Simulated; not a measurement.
# K2Gd2S4, PBE: a self-consistent calculation at fixed positions

Program: an electronic-structure code (development build), plane waves with its own PAW datasets. The cell matches entry 4004087 of the Crystallography Open Database, at 1.046 times its volume per atom.

## Input

Lengths are in Å, energies in eV and positions fractional. Keys for the starting density, mixing and convergence are left out.

```yaml
crystal:
  lattice:
    - [2.06967222, 1.1949226, 7.41716812]
    - [-4.13934444, 2.3898452, 14.83433624]
    - [0.0, -2.3898452, 7.41716812]
  atoms:
    - { symbol: K, position: [0.0, 0.0, 0.0] }
    - { symbol: K, position: [0.0, 0.5, 0.0] }
    - { symbol: Gd, position: [0.5, 0.25, 0.5] }
    - { symbol: Gd, position: [0.5, 0.75, 0.5] }
    - { symbol: S, position: [0.2416, 0.1208, 0.2416] }
    - { symbol: S, position: [0.2416, 0.6208, 0.2416] }
    - { symbol: S, position: [0.7584, 0.3792, 0.7584] }
    - { symbol: S, position: [0.7584, 0.8792, 0.7584] }
kpoints:
  mp_grid: { grid: [5, 3, 5], shift: [0.0, 0.5, 0.0] }
magnetization:
  spin_polarized: true
scf:
  occupations: { method: fermi_dirac, width: 0.0193 }
hamiltonian:
  pseudopotentials: { kind: paw }
  xc: pbe
basis:
  ecutwfc: 420
```

## Result

- Free energy: -25362.9702 eV per cell, -3170.3713 eV per atom (its zero depends on the PAW datasets)
- Energy extrapolated to zero smearing: -25362.9702 eV per cell
- Valence electrons: 78
- k-points at the start of the run: 38 (the crystal's symmetry wasn't imposed)
- Spin: collinear
- Total spin moment of the cell: about 0.0 μB

Electrons near each atom are the smooth valence density's integral over a sphere (radii in Å: K 1.40, Gd 1.40, S 1.32). The spheres may overlap, only waves up to 11 Å⁻¹ are summed, and the values aren't ionic charges. The spin moments are the program's own, from other spheres that don't overlap.

| Atom | Electrons | Spin moment, μB |
|---|---|---|
| K 1 | 7.87 | 0.00 |
| K 2 | 7.87 | 0.00 |
| Gd 3 | 15.54 | -6.91 |
| Gd 4 | 15.54 | 6.91 |
| S 5 | 5.32 | 0.00 |
| S 6 | 5.32 | 0.00 |
| S 7 | 5.32 | 0.00 |
| S 8 | 5.32 | 0.00 |

Long-wave Fourier components of the smooth valence density, as its integral over the cell times exp(-iG·r), in electrons:

| h k l | d, Å | Re | Im |
|---|---|---|---|
| 1 2 1 | 7.417 | -19.5 | 0.00 |
| 2 4 2 | 3.709 | 22.3 | 0.00 |
| 0 2 0 | 3.539 | -11.1 | 0.00 |
| 1 0 0 | 3.539 | -11.1 | 0.00 |
| 0 0 1 | 3.539 | -11.1 | 0.00 |
| 0 2 1 | 3.412 | 21.1 | 0.00 |
| 1 0 1 | 3.412 | 21.1 | 0.00 |
| 1 2 0 | 3.412 | 21.1 | 0.00 |
| 1 4 1 | 3.013 | 41.6 | 0.00 |
| 2 2 1 | 3.013 | 41.6 | 0.00 |
| 1 2 2 | 3.013 | 41.6 | 0.00 |
| 1 4 2 | 2.792 | -7.55 | 0.00 |
| 2 2 2 | 2.792 | -7.55 | 0.00 |
| 2 4 1 | 2.792 | -7.55 | 0.00 |

This state isn't known to be the ground state.
